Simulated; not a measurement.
# Sr, PBE: a self-consistent calculation at fixed positions

Program: an electronic-structure code (development build), plane waves with its own PAW datasets. The cell is a known structure type with other elements put in, at an estimated volume. It was generated, and needn't be a real material.

## Input

Lengths are in Å, energies in eV and positions fractional. Keys for the starting density, mixing and convergence are left out.

```yaml
crystal:
  lattice:
    - [0.0, 2.587602, 2.587602]
    - [2.587602, 0.0, 2.587602]
    - [2.587602, 2.587602, 0.0]
  atoms:
    - { symbol: Sr, position: [0.0, 0.0, 0.0] }
kpoints:
  mp_grid: { grid: [6, 6, 6], shift: [0.0, 0.0, 0.0] }
magnetization:
  spin_polarized: false
scf:
  occupations: { method: fermi_dirac }
  lower_state_search: "off"
hamiltonian:
  pseudopotentials: { kind: paw }
  xc: pbe
basis:
  ecutwfc: 420
```

## Result

- Free energy: -3543.7142 eV per cell, -3543.7142 eV per atom (its zero depends on the PAW datasets)
- Energy extrapolated to zero smearing: -3543.6864 eV per cell
- Valence electrons: 10
- k-points at the start of the run: 16
- Spin: not polarised

Electrons near each atom are the smooth valence density's integral over a sphere (radii in Å: Sr 1.40). The spheres may overlap, only waves up to 11 Å⁻¹ are summed, and the values aren't ionic charges.

| Atom | Electrons |
|---|---|
| Sr 1 | 8.15 |

Long-wave Fourier components of the smooth valence density, as its integral over the cell times exp(-iG·r), in electrons:

| h k l | d, Å | Re | Im |
|---|---|---|---|
| 0 0 1 | 2.988 | 4.52 | 0.00 |
| 0 1 0 | 2.988 | 4.52 | 0.00 |
| 1 0 0 | 2.988 | 4.52 | 0.00 |
| 1 1 1 | 2.988 | 4.52 | 0.00 |
| 0 1 1 | 2.588 | 3.86 | 0.00 |
| 1 0 1 | 2.588 | 3.86 | 0.00 |
| 1 1 0 | 2.588 | 3.86 | 0.00 |
| 1 2 1 | 1.830 | 1.81 | 0.00 |
| 2 1 1 | 1.830 | 1.81 | 0.00 |
| 0 1 -1 | 1.830 | 1.81 | 0.00 |
| 1 0 -1 | 1.830 | 1.81 | 0.00 |
| 1 1 2 | 1.830 | 1.81 | 0.00 |
| 1 -1 0 | 1.830 | 1.81 | 0.00 |
| 0 1 2 | 1.560 | 0.95 | 0.00 |

This state isn't known to be the ground state.
